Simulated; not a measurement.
# O4CaGeLi2, PBE: a self-consistent calculation at fixed positions

Program: an electronic-structure code (development build), plane waves with its own PAW datasets. The cell is strained, with displaced atoms. It was generated, and needn't be a real material.

## Input

Lengths are in Å, energies in eV and positions fractional. Keys for the starting density, mixing and convergence are left out.

```yaml
crystal:
  lattice:
    - [-2.570692, 2.619726, 3.220187]
    - [2.589606, -2.649378, 3.258046]
    - [2.581444, 2.66013, -3.243302]
  atoms:
    - { symbol: O, position: [0.371005, 0.365453, 0.443836] }
    - { symbol: O, position: [0.654375, 0.990322, 0.962948] }
    - { symbol: O, position: [0.887767, 0.952054, 0.538003] }
    - { symbol: O, position: [0.128999, 0.677962, 0.056243] }
    - { symbol: Ca, position: [0.486939, 0.466506, 0.984007] }
    - { symbol: Ge, position: [0.975355, 0.916648, 0.973564] }
    - { symbol: Li, position: [0.669845, 0.222841, 0.468513] }
    - { symbol: Li, position: [0.243681, 0.731514, 0.49138] }
kpoints:
  mp_grid: { grid: [5, 5, 5], shift: [0.5, 0.5, 0.5] }
magnetization:
  spin_polarized: false
scf:
  occupations: { method: fermi_dirac }
  lower_state_search: "off"
hamiltonian:
  pseudopotentials: { kind: paw }
  xc: pbe
basis:
  ecutwfc: 420
```

## Result

- Free energy: -8795.9227 eV per cell, -1099.4903 eV per atom (its zero depends on the PAW datasets)
- Energy extrapolated to zero smearing: -8795.9227 eV per cell
- Valence electrons: 54
- k-points at the start of the run: 63
- Spin: not polarised

Electrons near each atom are the smooth valence density's integral over a sphere (radii in Å: O 0.95, Ca 1.40, Ge 1.40, Li 1.40). The spheres may overlap, only waves up to 11 Å⁻¹ are summed, and the values aren't ionic charges.

| Atom | Electrons |
|---|---|
| O 1 | 5.69 |
| O 2 | 5.84 |
| O 3 | 5.61 |
| O 4 | 5.91 |
| Ca 5 | 8.63 |
| Ge 6 | 15.00 |
| Li 7 | 4.15 |
| Li 8 | 3.77 |

Long-wave Fourier components of the smooth valence density, as the integral over the cell of the density times exp(-iG·r), in electrons:

| h k l | d, Å | Re | Im |
|---|---|---|---|
| 0 1 -1 | 4.111 | 5.00 | 5.59 |
| 1 0 0 | 4.075 | 3.84 | 0.93 |
| 0 1 0 | 4.053 | 7.27 | 6.64 |
| 1 0 -1 | 4.030 | 9.11 | 0.76 |
| 0 0 1 | 3.702 | 12.7 | 0.71 |
| 1 -1 0 | 3.687 | 14.6 | -0.41 |
| 1 1 -1 | 3.239 | 6.04 | 4.82 |
| 1 -1 1 | 2.640 | 1.79 | 0.13 |
| 1 -1 -1 | 2.586 | 4.30 | -5.06 |
| 0 2 -1 | 2.446 | 12.4 | -2.26 |
| 1 1 -2 | 2.440 | 16.4 | 18.3 |
| 1 1 0 | 2.435 | 14.7 | 21.7 |
| 2 0 -1 | 2.421 | 13.9 | -11.5 |
| 0 1 -2 | 2.217 | 2.28 | 3.49 |

This state isn't known to be the ground state.
